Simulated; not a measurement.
# S4Rh2, PBE with spin-orbit coupling: a self-consistent calculation at fixed positions

Program: an electronic-structure code (development build), plane waves with its own PAW datasets. The cell is a known structure type with other elements put in, then strained and with its atoms displaced. It was generated, and needn't be a real material.

## Input

Lengths are in Å, energies in eV and positions fractional. Keys for the starting density, mixing and convergence are left out.

```yaml
crystal:
  lattice:
    - [6.019951, -0.185369, 0.156465]
    - [-0.185369, 5.819473, 0.098937]
    - [0.107702, 0.068103, 4.142657]
  atoms:
    - { symbol: S, position: [0.313172, 0.302199, 0.010262] }
    - { symbol: S, position: [0.200358, 0.805459, 0.494675] }
    - { symbol: S, position: [0.695554, 0.694317, 0.991503] }
    - { symbol: S, position: [0.807168, 0.186765, 0.504685] }
    - { symbol: Rh, position: [0.998951, 0.002571, 0.003054], spin: 1, spin_axis: [0.02599, 0.01643, 0.99953] }
    - { symbol: Rh, position: [0.504112, 0.4956, 0.498852], spin: 1, spin_axis: [0.02599, 0.01643, 0.99953] }
kpoints:
  mp_grid: { grid: [3, 3, 4], shift: [0.0, 0.5, 0.5] }
magnetization:
  noncollinear: true
  spin_orbit: true
scf:
  occupations: { method: gaussian, width: 0.0172 }
hamiltonian:
  pseudopotentials: { kind: paw_fr }
  xc: pbe
basis:
  ecutwfc: 420
```

## Result

- Free energy: -16415.8797 eV per cell, -2735.9800 eV per atom (its zero depends on the PAW datasets)
- Energy extrapolated to zero smearing: -16415.8795 eV per cell
- Valence electrons: 58
- k-points at the start of the run: 36
- Spin: spinor wavefunctions
- Total spin moment of the cell: about (1.9, -1.7, -0.9) μB

Electrons near each atom are the smooth valence density's integral over a sphere (radii in Å: S 1.32, Rh 1.40). The spheres may overlap, only waves up to 11 Å⁻¹ are summed, and the values aren't ionic charges. The spin moments are the program's own, under a smooth weight round each atom that overlaps its neighbours', so an atom can show some of a neighbour's spin and they needn't add up to the total.

| Atom | Electrons | Spin moment (x, y, z), μB |
|---|---|---|
| S 1 | 5.05 | 0.21, -0.19, -0.10 |
| S 2 | 4.96 | 0.21, -0.19, -0.11 |
| S 3 | 5.05 | 0.21, -0.19, -0.10 |
| S 4 | 4.98 | 0.20, -0.18, -0.10 |
| Rh 5 | 15.86 | 0.28, -0.25, -0.14 |
| Rh 6 | 15.83 | 0.29, -0.26, -0.14 |

Long-wave Fourier components of the smooth valence density, as its integral over the cell times exp(-iG·r), in electrons:

| h k l | d, Å | Re | Im |
|---|---|---|---|
| 1 0 0 | 6.005 | -0.29 | 0.50 |
| 0 1 0 | 5.808 | 0.31 | -0.59 |
| 1 -1 0 | 4.315 | 28.3 | -0.42 |
| 0 0 1 | 4.136 | -0.03 | -0.40 |
| 1 1 0 | 4.048 | 27.4 | 0.00 |
| 1 0 1 | 3.495 | 18.8 | -0.23 |
| 0 1 1 | 3.428 | 18.9 | -0.07 |
| 1 0 -1 | 3.324 | 19.3 | 0.00 |
| 0 1 -1 | 3.314 | 18.9 | 0.19 |
| 1 -1 1 | 3.004 | 8.74 | 0.14 |
| 2 0 0 | 3.002 | 13.6 | -0.02 |
| 1 1 1 | 2.986 | -8.55 | -0.34 |
| 1 -1 -1 | 2.969 | 8.79 | 0.73 |
| 0 2 0 | 2.904 | 13.5 | -0.01 |

This state isn't known to be the ground state.
